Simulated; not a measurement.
# F8Mo2Cu2, a composed functional +U: a self-consistent calculation at fixed positions

Program: an electronic-structure code (development build), plane waves with its own PAW datasets. The cell is a known structure type with other elements put in, then strained and with its atoms displaced. It was generated, and needn't be a real material.

## Input

Lengths are in Å, energies in eV and positions fractional. Keys for the starting density, mixing and convergence are left out.

```yaml
crystal:
  lattice:
    - [5.051203, 0.104697, -0.131067]
    - [-0.123851, 4.915611, -0.1094]
    - [-1.13874, -0.09206, 6.146911]
  atoms:
    - { symbol: F, position: [0.778288, 0.561447, 0.363797] }
    - { symbol: F, position: [0.2107, 0.43077, 0.599848] }
    - { symbol: Mo, position: [0.041457, 0.24811, 0.333717] }
    - { symbol: Mo, position: [0.942508, 0.762359, 0.675815] }
    - { symbol: F, position: [0.219493, 0.950764, 0.420706] }
    - { symbol: F, position: [0.798018, 0.055238, 0.593555] }
    - { symbol: Cu, position: [0.495872, 0.248071, 0.849064] }
    - { symbol: Cu, position: [0.523611, 0.750344, 0.162257] }
    - { symbol: F, position: [0.236789, 0.422665, 0.164171] }
    - { symbol: F, position: [0.77144, 0.556939, 0.857212] }
    - { symbol: F, position: [0.728539, 0.098402, 0.121318] }
    - { symbol: F, position: [0.25108, 0.903831, 0.889219] }
kpoints:
  mp_grid: { grid: [4, 4, 3], shift: [0.0, 0.0, 0.0] }
magnetization:
  spin_polarized: false
scf:
  occupations: { method: tetrahedron }
  lower_state_search: "off"
hamiltonian:
  pseudopotentials: { kind: paw }
  xc: { exchange: r2scan, correlation: pbe }
  hubbard:
    projectors: all-electron-ortho-atomic
    sites: [{ species: Cu, l: d, u_eff: 4.49 }]
basis:
  ecutwfc: 500
```

## Result

- Free energy: -29665.5336 eV per cell, -2472.1278 eV per atom (its zero depends on the PAW datasets)
- Valence electrons: 122
- k-points at the start of the run: 26
- Spin: not polarised

Electrons near each atom are the smooth valence density's integral over a sphere (radii in Å: F 0.96, Mo 1.40, Cu 1.40). The spheres may overlap, only waves up to 11 Å⁻¹ are summed, and the values aren't ionic charges.

| Atom | Electrons |
|---|---|
| F 1 | 6.83 |
| F 2 | 6.85 |
| Mo 3 | 13.83 |
| Mo 4 | 13.82 |
| F 5 | 6.87 |
| F 6 | 6.96 |
| Cu 7 | 18.43 |
| Cu 8 | 18.62 |
| F 9 | 6.83 |
| F 10 | 6.82 |
| F 11 | 6.82 |
| F 12 | 6.81 |

Eigenvalues of the Hubbard occupation matrices (for one spin):

- Cu 7 3d: 0.98 0.99 1.00 1.00 1.00
- Cu 8 3d: 0.97 0.99 1.00 1.00 1.00

Long-wave Fourier components of the smooth valence density, as its integral over the cell times exp(-iG·r), in electrons:

| h k l | d, Å | Re | Im |
|---|---|---|---|
| 0 0 1 | 6.112 | 4.83 | -1.82 |
| 1 0 0 | 4.943 | -7.00 | 2.90 |
| 0 1 0 | 4.916 | 0.33 | -1.26 |
| 1 0 -1 | 4.307 | -28.7 | 0.65 |
| 0 1 -1 | 3.895 | -7.37 | -1.91 |
| 0 1 1 | 3.769 | 5.96 | 2.19 |
| 1 -1 0 | 3.505 | 6.18 | -0.56 |
| 1 0 1 | 3.504 | -31.5 | 3.95 |
| 1 1 0 | 3.467 | -7.88 | -0.69 |
| 1 1 -1 | 3.262 | 36.8 | -1.69 |
| 1 -1 -1 | 3.217 | -45.5 | -2.68 |
| 0 0 2 | 3.056 | -16.5 | 1.56 |
| 1 -1 1 | 2.890 | 32.3 | -4.24 |
| 1 0 -2 | 2.881 | -1.25 | -3.93 |

This state isn't known to be the ground state.
